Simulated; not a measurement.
# BaSm2CoO5, a composed functional: a self-consistent calculation at fixed positions

Program: an electronic-structure code (development build), plane waves with its own PAW datasets. The cell is strained, with displaced atoms. It was generated, and needn't be a real material.

## Input

Lengths are in Å, energies in eV and positions fractional. Keys for the starting density, mixing and convergence are left out.

```yaml
crystal:
  lattice:
    - [0.010169, 5.863611, -0.03194]
    - [3.754699, 0.006525, 0.004687]
    - [1.875193, 2.96673, -5.798718]
  atoms:
    - { symbol: Ba, position: [0.979394, 0.950749, 0.00385] }
    - { symbol: Sm, position: [0.672075, 0.176687, 0.631798] }
    - { symbol: Sm, position: [0.282577, 0.7994, 0.43151] }
    - { symbol: Co, position: [0.49679, 0.5102, 0.010461] }
    - { symbol: O, position: [0.520227, 0.011824, 0.002918] }
    - { symbol: O, position: [0.13981, 0.34083, 0.28628] }
    - { symbol: O, position: [0.626694, 0.375664, 0.285579] }
    - { symbol: O, position: [0.883664, 0.60379, 0.740705] }
    - { symbol: O, position: [0.400945, 0.636928, 0.700839] }
kpoints:
  mp_grid: { grid: [4, 5, 3], shift: [0.5, 0.5, 0.0] }
magnetization:
  spin_polarized: false
scf:
  occupations: { method: fermi_dirac }
  lower_state_search: standard
hamiltonian:
  pseudopotentials: { kind: paw }
  xc: { exchange: r2scan, correlation: pbesol }
basis:
  ecutwfc: 500
```

## Result

- Free energy: -30500.2656 eV per cell, -3388.9184 eV per atom (its zero depends on the PAW datasets)
- Energy extrapolated to zero smearing: -30500.0453 eV per cell
- Valence electrons: 89
- k-points at the start of the run: 30
- Spin: not polarised

Electrons near each atom are the smooth valence density's integral over a sphere (radii in Å: Ba 1.40, Sm 1.40, Co 1.39, O 0.95). The spheres may overlap, only waves up to 11 Å⁻¹ are summed, and the values aren't ionic charges.

| Atom | Electrons |
|---|---|
| Ba 1 | 7.40 |
| Sm 2 | 13.84 |
| Sm 3 | 13.83 |
| Co 4 | 17.10 |
| O 5 | 5.87 |
| O 6 | 5.69 |
| O 7 | 5.67 |
| O 8 | 5.72 |
| O 9 | 5.74 |

Long-wave Fourier components of the smooth valence density, as its integral over the cell times exp(-iG·r), in electrons:

| h k l | d, Å | Re | Im |
|---|---|---|---|
| 0 0 1 | 5.785 | 2.88 | 2.83 |
| 1 0 1 | 5.253 | -20.7 | 3.64 |
| 1 0 0 | 5.207 | -23.2 | 0.24 |
| 0 1 0 | 3.574 | -10.2 | 1.51 |
| 0 1 1 | 3.569 | -10.9 | 1.41 |
| 1 0 2 | 3.238 | -0.56 | -0.17 |
| 1 0 -1 | 3.206 | 2.57 | 5.72 |
| 1 1 1 | 3.167 | -7.02 | 0.93 |
| 1 -1 0 | 3.157 | -5.62 | -0.71 |
| 2 0 1 | 2.932 | 19.2 | 3.94 |
| 0 0 2 | 2.892 | 8.42 | -3.10 |
| 1 1 2 | 2.782 | 24.6 | -2.70 |
| 1 -1 1 | 2.780 | 22.7 | -4.45 |
| 1 1 0 | 2.773 | 22.0 | 2.20 |

This state isn't known to be the ground state.
